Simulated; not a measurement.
# LiN6B3Eu4, PBEsol: a self-consistent calculation at fixed positions

Program: an electronic-structure code (development build), plane waves with its own PAW datasets. The cell matches entry 8103448 of the Crystallography Open Database, at 1.045 times its volume per atom.

## Input

Lengths are in Å, energies in eV and positions fractional. Keys for the starting density, mixing and convergence are left out.

```yaml
crystal:
  lattice:
    - [-3.767909, 3.767909, 3.767909]
    - [3.767909, -3.767909, 3.767909]
    - [3.767909, 3.767909, -3.767909]
  atoms:
    - { symbol: Li, position: [0.0, 0.0, 0.0] }
    - { symbol: "N", position: [0.0, 0.316, 0.316] }
    - { symbol: "N", position: [0.316, 0.0, 0.316] }
    - { symbol: "N", position: [0.0, 0.684, 0.684] }
    - { symbol: "N", position: [0.684, 0.0, 0.684] }
    - { symbol: "N", position: [0.316, 0.316, 0.0] }
    - { symbol: "N", position: [0.684, 0.684, 0.0] }
    - { symbol: B, position: [0.0, 0.5, 0.5] }
    - { symbol: B, position: [0.5, 0.0, 0.5] }
    - { symbol: B, position: [0.5, 0.5, 0.0] }
    - { symbol: Eu, position: [0.5, 0.5, 0.5] }
    - { symbol: Eu, position: [0.5, 0.0, 0.0] }
    - { symbol: Eu, position: [0.0, 0.0, 0.5] }
    - { symbol: Eu, position: [0.0, 0.5, 0.0] }
kpoints:
  mp_grid: { grid: [4, 4, 4], shift: [0.5, 0.5, 0.5] }
magnetization:
  spin_polarized: false
scf:
  occupations: { method: fermi_dirac }
  lower_state_search: "off"
hamiltonian:
  pseudopotentials: { kind: paw }
  xc: pbesol
basis:
  ecutwfc: 420
```

## Result

- Free energy: -37578.3997 eV per cell, -2684.1714 eV per atom (its zero depends on the PAW datasets)
- Energy extrapolated to zero smearing: -37576.6725 eV per cell
- Valence electrons: 110
- k-points at the start of the run: 6
- Spin: not polarised

Electrons near each atom are the smooth valence density's integral over a sphere (radii in Å: Li 1.40, N 1.02, B 1.15, Eu 1.40). The spheres may overlap, only waves up to 11 Å⁻¹ are summed, and the values aren't ionic charges.

| Atom | Electrons |
|---|---|
| Li 1 | 2.75 |
| N 2 | 4.97 |
| N 3 | 4.97 |
| N 4 | 4.97 |
| N 5 | 4.97 |
| N 6 | 4.97 |
| N 7 | 4.97 |
| B 8 | 4.08 |
| B 9 | 4.08 |
| B 10 | 4.08 |
| Eu 11 | 14.73 |
| Eu 12 | 14.73 |
| Eu 13 | 14.73 |
| Eu 14 | 14.73 |

Long-wave Fourier components of the smooth valence density, as its integral over the cell times exp(-iG·r), in electrons:

| h k l | d, Å | Re | Im |
|---|---|---|---|
| 1 0 -1 | 5.329 | 2.00 | 0.00 |
| 1 -1 0 | 5.329 | 2.00 | 0.00 |
| 0 0 1 | 5.329 | 2.00 | 0.00 |
| 0 1 0 | 5.329 | 2.00 | 0.00 |
| 0 1 -1 | 5.329 | 2.00 | 0.00 |
| 1 0 0 | 5.329 | 2.00 | 0.00 |
| 1 -1 -1 | 3.768 | -28.1 | 0.00 |
| 1 1 -1 | 3.768 | -28.1 | 0.00 |
| 1 -1 1 | 3.768 | -28.1 | 0.00 |
| 0 1 1 | 3.076 | -10.0 | 0.00 |
| 0 1 -2 | 3.076 | -10.0 | 0.00 |
| 0 2 -1 | 3.076 | -10.0 | 0.00 |
| 1 0 1 | 3.076 | -10.0 | 0.00 |
| 1 0 -2 | 3.076 | -10.0 | 0.00 |

This state isn't known to be the ground state.
